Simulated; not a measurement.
# LuF6Cs2, PBE: a self-consistent calculation at fixed positions

Program: an electronic-structure code (development build), plane waves with its own PAW datasets. The cell is a known structure type with other elements put in, then strained and with its atoms displaced. It was generated, and needn't be a real material.

## Input

Lengths are in Å, energies in eV and positions fractional. Keys for the starting density, mixing and convergence are left out.

```yaml
crystal:
  lattice:
    - [3.238718, 5.588795, -0.029054]
    - [-3.19046, 5.560933, 0.001706]
    - [-0.024042, -0.012341, 5.089462]
  atoms:
    - { symbol: Lu, position: [0.980478, 0.017902, 0.038981] }
    - { symbol: F, position: [0.15174, 0.64405, 0.230055] }
    - { symbol: F, position: [0.202152, 0.128794, 0.204128] }
    - { symbol: F, position: [0.672431, 0.160777, 0.22077] }
    - { symbol: F, position: [0.819866, 0.330181, 0.783201] }
    - { symbol: F, position: [0.322708, 0.842284, 0.78181] }
    - { symbol: F, position: [0.840886, 0.859537, 0.809824] }
    - { symbol: Cs, position: [0.306005, 0.350767, 0.706275] }
    - { symbol: Cs, position: [0.652207, 0.682603, 0.288155] }
kpoints:
  mp_grid: { grid: [3, 3, 4], shift: [0.5, 0.0, 0.0] }
magnetization:
  spin_polarized: false
scf:
  occupations: { method: fermi_dirac, width: 0.048 }
  lower_state_search: "off"
hamiltonian:
  pseudopotentials: { kind: paw }
  xc: pbe
basis:
  ecutwfc: 420
```

## Result

- Free energy: -30934.0200 eV per cell, -3437.1133 eV per atom (its zero depends on the PAW datasets)
- Energy extrapolated to zero smearing: -30933.9609 eV per cell
- Valence electrons: 85
- k-points at the start of the run: 19
- Spin: not polarised

Electrons near each atom are the smooth valence density's integral over a sphere (radii in Å: Lu 1.40, F 0.96, Cs 1.40). The spheres may overlap, only waves up to 11 Å⁻¹ are summed, and the values aren't ionic charges.

| Atom | Electrons |
|---|---|
| Lu 1 | 23.27 |
| F 2 | 6.62 |
| F 3 | 6.69 |
| F 4 | 6.73 |
| F 5 | 6.65 |
| F 6 | 6.59 |
| F 7 | 6.68 |
| Cs 8 | 6.69 |
| Cs 9 | 6.69 |

Long-wave Fourier components of the smooth valence density, as its integral over the cell times exp(-iG·r), in electrons:

| h k l | d, Å | Re | Im |
|---|---|---|---|
| 1 0 0 | 5.590 | 21.9 | 1.63 |
| 1 1 0 | 5.575 | 22.2 | 1.62 |
| 0 1 0 | 5.549 | 23.8 | -2.13 |
| 0 0 1 | 5.089 | 26.5 | -5.45 |
| 1 0 -1 | 3.783 | 23.1 | 6.25 |
| 1 1 -1 | 3.768 | 17.0 | 2.21 |
| 0 1 1 | 3.761 | 20.4 | -6.88 |
| 1 1 1 | 3.750 | 23.6 | -1.51 |
| 1 0 1 | 3.744 | 18.9 | 0.13 |
| 0 1 -1 | 3.740 | 24.3 | 2.79 |
| 2 1 0 | 3.230 | 12.9 | 8.81 |
| 1 -1 0 | 3.214 | 12.0 | 3.49 |
| 1 2 0 | 3.205 | 14.1 | -4.53 |
| 2 0 0 | 2.795 | -4.77 | 3.90 |

This state isn't known to be the ground state.
